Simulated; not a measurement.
# Pd5Cd2Al, r2SCAN +U: a self-consistent calculation at fixed positions

Program: an electronic-structure code (development build), plane waves with its own PAW datasets. The cell is a known structure type with other elements put in, then strained and with its atoms displaced. It was generated, and needn't be a real material.

## Input

Lengths are in Å, energies in eV and positions fractional. Keys for the starting density, mixing and convergence are left out.

```yaml
crystal:
  lattice:
    - [-0.009574, 3.755502, -0.004455]
    - [3.749063, -0.009574, -0.003635]
    - [1.878517, 1.883716, -9.034511]
  atoms:
    - { symbol: Pd, position: [0.01396, 0.039253, 0.995297] }
    - { symbol: Cd, position: [0.189301, 0.190343, 0.600723] }
    - { symbol: Cd, position: [0.780782, 0.767863, 0.357386] }
    - { symbol: Pd, position: [0.570146, 0.085621, 0.8071] }
    - { symbol: Pd, position: [0.113878, 0.59645, 0.830916] }
    - { symbol: Pd, position: [0.377154, 0.9018, 0.179575] }
    - { symbol: Pd, position: [0.843873, 0.488047, 0.164343] }
    - { symbol: Al, position: [0.536708, 0.50904, 0.998563] }
kpoints:
  mp_grid: { grid: [5, 5, 2], shift: [0.0, 0.0, 0.5] }
magnetization:
  spin_polarized: false
scf:
  occupations: { method: fermi_dirac }
  lower_state_search: "off"
hamiltonian:
  pseudopotentials: { kind: paw }
  xc: r2scan
  hubbard:
    projectors: all-electron-ortho-atomic
    sites: [{ species: Pd, l: d, u_eff: 2.5 }]
basis:
  ecutwfc: 500
```

## Result

- Free energy: -51999.5207 eV per cell, -6499.9401 eV per atom (its zero depends on the PAW datasets)
- Energy extrapolated to zero smearing: -51999.4787 eV per cell
- Valence electrons: 133
- k-points at the start of the run: 25
- Spin: not polarised

Electrons near each atom are the smooth valence density's integral over a sphere (radii in Å: Pd 1.40, Cd 1.40, Al 1.40). The spheres may overlap, only waves up to 11 Å⁻¹ are summed, and the values aren't ionic charges.

| Atom | Electrons |
|---|---|
| Pd 1 | 18.36 |
| Cd 2 | 18.75 |
| Cd 3 | 19.13 |
| Pd 4 | 17.81 |
| Pd 5 | 17.99 |
| Pd 6 | 18.05 |
| Pd 7 | 18.29 |
| Al 8 | 3.26 |

Eigenvalues of the Hubbard occupation matrices (for one spin):

- Pd 1 4d: 0.94 0.94 0.95 0.95 0.98
- Pd 4 4d: 0.95 0.96 0.96 0.97 0.98
- Pd 5 4d: 0.95 0.96 0.96 0.96 0.97
- Pd 6 4d: 0.95 0.96 0.96 0.97 0.98
- Pd 7 4d: 0.96 0.96 0.96 0.97 0.98

Long-wave Fourier components of the smooth valence density, as its integral over the cell times exp(-iG·r), in electrons:

| h k l | d, Å | Re | Im |
|---|---|---|---|
| 0 0 1 | 9.030 | 22.9 | -2.25 |
| 0 0 2 | 4.515 | -17.8 | -0.92 |
| 1 0 1 | 3.679 | 29.8 | 1.81 |
| 1 0 0 | 3.675 | 16.7 | -1.39 |
| 0 1 1 | 3.672 | 29.0 | 7.95 |
| 0 1 0 | 3.669 | 17.3 | 5.25 |
| 1 0 2 | 3.190 | -1.51 | -7.20 |
| 0 1 2 | 3.185 | -13.7 | -14.2 |
| 1 0 -1 | 3.183 | -15.5 | -0.65 |
| 0 1 -1 | 3.180 | -21.1 | -2.07 |
| 0 0 3 | 3.010 | -16.5 | 4.14 |
| 1 -1 0 | 2.660 | -2.61 | -9.12 |
| 1 1 1 | 2.647 | -8.38 | 2.37 |
| 1 0 3 | 2.607 | 35.4 | 13.7 |

This state isn't known to be the ground state.
